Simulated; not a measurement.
# Mn2O6Ca2, PBE +U: a self-consistent calculation at fixed positions

Program: an electronic-structure code (development build), plane waves with its own PAW datasets. The cell is a known structure type with other elements put in, at an estimated volume. It was generated, and needn't be a real material.

## Input

Lengths are in Å, energies in eV and positions fractional. Keys for the starting density, mixing and convergence are left out.

```yaml
crystal:
  lattice:
    - [0.0, 3.74042993, 3.74042993]
    - [3.74042993, 0.0, 3.74042993]
    - [3.74042993, 3.74042993, 0.0]
  atoms:
    - { symbol: Mn, position: [0.0, 0.0, 0.0], spin: 3.0 }
    - { symbol: Mn, position: [0.5, 0.5, 0.5], spin: -3.0 }
    - { symbol: O, position: [0.75, 0.25, 0.25] }
    - { symbol: O, position: [0.25, 0.75, 0.75] }
    - { symbol: O, position: [0.25, 0.75, 0.25] }
    - { symbol: O, position: [0.75, 0.25, 0.75] }
    - { symbol: O, position: [0.25, 0.25, 0.75] }
    - { symbol: O, position: [0.75, 0.75, 0.25] }
    - { symbol: Ca, position: [0.25, 0.25, 0.25] }
    - { symbol: Ca, position: [0.75, 0.75, 0.75] }
kpoints:
  mp_grid: { grid: [4, 4, 4], shift: [0.0, 0.0, 0.0] }
magnetization:
  spin_polarized: true
scf:
  occupations: { method: fermi_dirac, width: 0.0164 }
hamiltonian:
  pseudopotentials: { kind: paw }
  xc: pbe
  hubbard:
    projectors: all-electron-ortho-atomic
    sites: [{ species: Mn, l: d, u_eff: 2.28 }]
basis:
  ecutwfc: 420
```

## Result

- Free energy: -14840.2453 eV per cell, -1484.0245 eV per atom (its zero depends on the PAW datasets)
- Energy extrapolated to zero smearing: -14840.2453 eV per cell
- Valence electrons: 86
- k-points at the start of the run: 8
- Spin: collinear
- Total spin moment of the cell: about 0.0 μB

Electrons near each atom are the smooth valence density's integral over a sphere (radii in Å: Mn 1.40, O 0.95, Ca 1.40). The spheres may overlap, only waves up to 11 Å⁻¹ are summed, and the values aren't ionic charges. The spin moments are the program's own, from other spheres that don't overlap.

| Atom | Electrons | Spin moment, μB |
|---|---|---|
| Mn 1 | 16.12 | 2.38 |
| Mn 2 | 16.12 | -2.38 |
| O 3 | 5.75 | 0.00 |
| O 4 | 5.75 | 0.00 |
| O 5 | 5.75 | 0.00 |
| O 6 | 5.75 | 0.00 |
| O 7 | 5.75 | 0.00 |
| O 8 | 5.75 | 0.00 |
| Ca 9 | 8.44 | 0.00 |
| Ca 10 | 8.44 | 0.00 |

Long-wave Fourier components of the smooth valence density, as its integral over the cell times exp(-iG·r), in electrons:

| h k l | d, Å | Re | Im |
|---|---|---|---|
| 0 1 1 | 3.740 | 19.6 | 0.00 |
| 1 0 1 | 3.740 | 19.6 | 0.00 |
| 1 1 0 | 3.740 | 19.6 | 0.00 |
| 0 1 -1 | 2.645 | 20.5 | 0.00 |
| 1 0 -1 | 2.645 | 20.5 | 0.00 |
| 1 1 2 | 2.645 | 20.5 | 0.00 |
| 1 2 1 | 2.645 | 20.5 | 0.00 |
| 1 -1 0 | 2.645 | 20.5 | 0.00 |
| 2 1 1 | 2.645 | 20.5 | 0.00 |
| 0 2 0 | 2.159 | -12.1 | 0.00 |
| 2 0 0 | 2.159 | -12.1 | 0.00 |
| 2 2 2 | 2.159 | -12.1 | 0.00 |
| 0 0 2 | 2.159 | -12.1 | 0.00 |
| 0 2 2 | 1.870 | 36.6 | 0.00 |

This state isn't known to be the ground state.
